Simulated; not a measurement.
# BCl3, r2SCAN: a self-consistent calculation at fixed positions

Program: an electronic-structure code (development build), plane waves with its own PAW datasets. The system is an isolated atom, molecule or cluster in a periodic box.

## Input

Lengths are in Å, energies in eV and positions fractional. Keys for the starting density, mixing and convergence are left out.

```yaml
crystal:
  lattice:
    - [10.234041, 0.0, 0.0]
    - [0.0, 7.542294, 0.0]
    - [0.0, 0.0, 9.864776]
  atoms:
    - { symbol: B, position: [0.500800613, 0.496764435, 0.557911362] }
    - { symbol: Cl, position: [0.343552835, 0.533837588, 0.643587044] }
    - { symbol: Cl, position: [0.484744954, 0.466162412, 0.356412956] }
    - { symbol: Cl, position: [0.656447165, 0.487603725, 0.637739079] }
kpoints:
  mp_grid: { grid: [1, 1, 1], shift: [0.0, 0.0, 0.0] }
magnetization:
  spin_polarized: false
scf:
  occupations: { method: fermi_dirac }
  lower_state_search: "off"
hamiltonian:
  pseudopotentials: { kind: paw }
  xc: r2scan
basis:
  ecutwfc: 500
```

## Result

- Free energy: -3410.6712 eV per cell, -852.6678 eV per atom (its zero depends on the PAW datasets)
- Energy extrapolated to zero smearing: -3410.6712 eV per cell
- Valence electrons: 24
- k-points at the start of the run: 1
- Spin: not polarised

Electrons near each atom are the smooth valence density's integral over a sphere (radii in Å: B 1.15, Cl 1.28). The spheres may overlap, only waves up to 11 Å⁻¹ are summed, and the values aren't ionic charges.

| Atom | Electrons |
|---|---|
| B 1 | 2.87 |
| Cl 2 | 6.26 |
| Cl 3 | 6.17 |
| Cl 4 | 6.30 |

Long-wave Fourier components of the smooth valence density, as its integral over the cell times exp(-iG·r), in electrons:

| h k l | d, Å | Re | Im |
|---|---|---|---|
| 1 0 0 | 10.234 | -16.6 | -0.66 |
| 0 0 1 | 9.865 | -14.9 | 5.80 |
| 0 1 0 | 7.542 | -21.0 | -0.55 |
| 1 0 1 | 7.102 | 10.1 | -1.06 |
| 1 0 -1 | 7.102 | 10.7 | 1.54 |
| 1 1 0 | 6.072 | 15.8 | 1.31 |
| 1 -1 0 | 6.072 | 13.2 | -0.37 |
| 0 1 1 | 5.992 | 11.4 | -4.80 |
| 0 1 -1 | 5.992 | 14.6 | 5.52 |
| 1 1 1 | 5.171 | -8.30 | 1.63 |
| 1 1 -1 | 5.171 | -11.5 | -2.98 |
| 1 -1 1 | 5.171 | -9.24 | 0.49 |
| 1 -1 -1 | 5.171 | -7.47 | 0.28 |
| 2 0 0 | 5.117 | 3.20 | 1.04 |

This state isn't known to be the ground state.
